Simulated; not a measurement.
# Cu4TiHo, r2SCAN: a self-consistent calculation at fixed positions

Program: an electronic-structure code (development build), plane waves with its own PAW datasets. The cell is a known structure type with other elements put in, at an estimated volume. It was generated, and needn't be a real material.

## Input

Lengths are in Å, energies in eV and positions fractional. Keys for the starting density, mixing and convergence are left out.

```yaml
crystal:
  lattice:
    - [0.0, 3.49216365, 3.49216365]
    - [3.49216365, 0.0, 3.49216365]
    - [3.49216365, 3.49216365, 0.0]
  atoms:
    - { symbol: Cu, position: [0.37423, 0.37423, 0.37423] }
    - { symbol: Cu, position: [0.87731, 0.37423, 0.37423] }
    - { symbol: Cu, position: [0.37423, 0.37423, 0.87731] }
    - { symbol: Cu, position: [0.37423, 0.87731, 0.37423] }
    - { symbol: Ti, position: [0.0, 0.0, 0.0] }
    - { symbol: Ho, position: [0.75, 0.75, 0.75] }
kpoints:
  mp_grid: { grid: [5, 5, 5], shift: [0.0, 0.0, 0.0] }
magnetization:
  spin_polarized: false
scf:
  occupations: { method: fermi_dirac }
  lower_state_search: standard
hamiltonian:
  pseudopotentials: { kind: paw }
  xc: r2scan
basis:
  ecutwfc: 500
```

## Result

- Free energy: -40357.5611 eV per cell, -6726.2602 eV per atom (its zero depends on the PAW datasets)
- Energy extrapolated to zero smearing: -40357.3644 eV per cell
- Valence electrons: 109
- k-points at the start of the run: 63 (the crystal's symmetry wasn't imposed)
- Spin: not polarised

Electrons near each atom are the smooth valence density's integral over a sphere (radii in Å: Cu 1.40, Ti 1.40, Ho 1.40). The spheres may overlap, only waves up to 11 Å⁻¹ are summed, and the values aren't ionic charges.

| Atom | Electrons |
|---|---|
| Cu 1 | 18.99 |
| Cu 2 | 18.99 |
| Cu 3 | 18.99 |
| Cu 4 | 18.99 |
| Ti 5 | 10.56 |
| Ho 6 | 18.97 |

Long-wave Fourier components of the smooth valence density, as its integral over the cell times exp(-iG·r), in electrons:

| h k l | d, Å | Re | Im |
|---|---|---|---|
| 0 0 1 | 4.032 | -13.9 | -7.31 |
| 0 1 0 | 4.032 | -13.9 | -7.31 |
| 1 0 0 | 4.032 | -13.9 | -7.31 |
| 1 1 1 | 4.032 | -13.9 | 7.31 |
| 0 1 1 | 3.492 | -7.41 | 0.00 |
| 1 0 1 | 3.492 | -7.41 | 0.00 |
| 1 1 0 | 3.492 | -7.41 | 0.00 |
| 0 1 -1 | 2.469 | 17.7 | 0.00 |
| 1 0 -1 | 2.469 | 17.7 | 0.00 |
| 1 1 2 | 2.469 | 17.7 | 0.00 |
| 1 2 1 | 2.469 | 17.7 | 0.00 |
| 1 -1 0 | 2.469 | 17.7 | 0.00 |
| 2 1 1 | 2.469 | 17.7 | 0.00 |
| 0 1 2 | 2.106 | 21.9 | -26.6 |

This state isn't known to be the ground state.
